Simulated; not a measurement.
# Co2Sc2, r2SCAN: a self-consistent calculation at fixed positions

Program: an electronic-structure code (development build), plane waves with its own PAW datasets. The cell is strained, with displaced atoms. It was generated, and needn't be a real material.

## Input

Lengths are in Å, energies in eV and positions fractional. Keys for the starting density, mixing and convergence are left out.

```yaml
crystal:
  lattice:
    - [6.21991, 0.057099, -0.024644]
    - [0.02855, 3.06302, 0.015888]
    - [-0.012322, 0.015888, 3.035836]
  atoms:
    - { symbol: Co, position: [0.009762, 0.992685, 0.008344] }
    - { symbol: Co, position: [0.501229, 0.01547, 0.990763] }
    - { symbol: Sc, position: [0.247653, 0.498142, 0.494569] }
    - { symbol: Sc, position: [0.752964, 0.478444, 0.503217] }
kpoints:
  mp_grid: { grid: [3, 6, 6], shift: [0.5, 0.0, 0.0] }
magnetization:
  spin_polarized: false
scf:
  occupations: { method: fermi_dirac }
  lower_state_search: "off"
hamiltonian:
  pseudopotentials: { kind: paw }
  xc: r2scan
basis:
  ecutwfc: 500
```

## Result

- Free energy: -14545.1351 eV per cell, -3636.2838 eV per atom (its zero depends on the PAW datasets)
- Energy extrapolated to zero smearing: -14545.0977 eV per cell
- Valence electrons: 56
- k-points at the start of the run: 56
- Spin: not polarised

Electrons near each atom are the smooth valence density's integral over a sphere (radii in Å: Co 1.39, Sc 1.40). The spheres may overlap, only waves up to 11 Å⁻¹ are summed, and the values aren't ionic charges.

| Atom | Electrons |
|---|---|
| Co 1 | 16.80 |
| Co 2 | 16.76 |
| Sc 3 | 9.91 |
| Sc 4 | 9.84 |

Long-wave Fourier components of the smooth valence density, as its integral over the cell times exp(-iG·r), in electrons:

| h k l | d, Å | Re | Im |
|---|---|---|---|
| 1 0 0 | 6.219 | 0.29 | -0.85 |
| 2 0 0 | 3.110 | 12.6 | -1.74 |
| 0 1 0 | 3.062 | 12.7 | -1.61 |
| 0 0 1 | 3.036 | 12.6 | -0.02 |
| 1 1 0 | 2.768 | 0.60 | 1.14 |
| 1 0 -1 | 2.737 | 0.15 | 0.70 |
| 1 -1 0 | 2.727 | -0.92 | -2.29 |
| 1 0 1 | 2.719 | -0.56 | -1.96 |
| 2 1 0 | 2.203 | 29.7 | -1.32 |
| 2 0 -1 | 2.181 | 29.5 | -1.57 |
| 0 1 1 | 2.167 | 29.4 | 0.25 |
| 2 0 1 | 2.163 | 29.2 | -1.32 |
| 2 -1 0 | 2.162 | 29.1 | -1.57 |
| 0 1 -1 | 2.145 | 28.9 | 0.01 |

This state isn't known to be the ground state.
